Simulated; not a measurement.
# Lu7Te2Pd2, PBE: a self-consistent calculation at fixed positions

Program: an electronic-structure code (development build), plane waves with its own PAW datasets. The cell is a slab in vacuum. It was generated, and needn't be a real material.

## Input

Lengths are in Å, energies in eV and positions fractional. Keys for the starting density, mixing and convergence are left out.

```yaml
crystal:
  lattice:
    - [9.480457, 0.0, 0.0]
    - [-1.02237, -3.919304, 0.0]
    - [0.0, 0.0, 20.2077]
  atoms:
    - { symbol: Lu, position: [0.087945, 0.981474, 0.07916] }
    - { symbol: Te, position: [0.929227, 0.372474, 0.196024] }
    - { symbol: Lu, position: [0.42139, 0.643738, 0.030916] }
    - { symbol: Lu, position: [0.482735, 0.183295, 0.3422] }
    - { symbol: Pd, position: [0.237385, 0.580637, 0.36761] }
    - { symbol: Pd, position: [0.453797, 0.134889, 0.156007] }
    - { symbol: Lu, position: [0.288576, 0.59369, 0.202359] }
    - { symbol: Lu, position: [0.750564, 0.273192, 0.059766] }
    - { symbol: Lu, position: [0.672654, 0.658019, 0.193251] }
    - { symbol: Lu, position: [0.065729, 0.945032, 0.299248] }
    - { symbol: Te, position: [0.721832, 0.750794, 0.327436] }
kpoints:
  mp_grid: { grid: [2, 5, 1], shift: [0.5, 0.0, 0.0] }
magnetization:
  spin_polarized: false
scf:
  occupations: { method: fermi_dirac }
  lower_state_search: "off"
hamiltonian:
  pseudopotentials: { kind: paw }
  xc: pbe
basis:
  ecutwfc: 420
```

## Result

- Free energy: -131034.5843 eV per cell, -11912.2349 eV per atom (its zero depends on the PAW datasets)
- Energy extrapolated to zero smearing: -131034.4012 eV per cell
- Valence electrons: 243
- k-points at the start of the run: 5
- Spin: not polarised

Electrons near each atom are the smooth valence density's integral over a sphere (radii in Å: Lu 1.40, Te 1.40, Pd 1.40). The spheres may overlap, only waves up to 11 Å⁻¹ are summed, and the values aren't ionic charges.

| Atom | Electrons |
|---|---|
| Lu 1 | 22.63 |
| Te 2 | 14.21 |
| Lu 3 | 22.62 |
| Lu 4 | 22.71 |
| Pd 5 | 17.16 |
| Pd 6 | 17.35 |
| Lu 7 | 22.88 |
| Lu 8 | 22.69 |
| Lu 9 | 22.93 |
| Lu 10 | 22.75 |
| Te 11 | 14.30 |

Long-wave Fourier components of the smooth valence density, as its integral over the cell times exp(-iG·r), in electrons:

| h k l | d, Å | Re | Im |
|---|---|---|---|
| 0 0 1 | 20.208 | 59.6 | -174 |
| 0 0 2 | 10.104 | -42.9 | -34.7 |
| 1 0 0 | 9.174 | -23.4 | -14.9 |
| 1 0 1 | 8.353 | -16.8 | 20.4 |
| 1 0 -1 | 8.353 | 4.30 | -2.57 |
| 1 0 2 | 6.792 | 8.10 | 0.97 |
| 1 0 -2 | 6.792 | -19.8 | 3.72 |
| 0 0 3 | 6.736 | 32.2 | -24.9 |
| 1 0 3 | 5.429 | -7.02 | -1.99 |
| 1 0 -3 | 5.429 | -0.31 | -17.4 |
| 0 0 4 | 5.052 | -16.8 | -42.1 |
| 2 0 0 | 4.587 | -2.21 | -8.22 |
| 2 0 1 | 4.473 | -12.3 | 13.8 |
| 2 0 -1 | 4.473 | 12.8 | 8.11 |

This state isn't known to be the ground state.
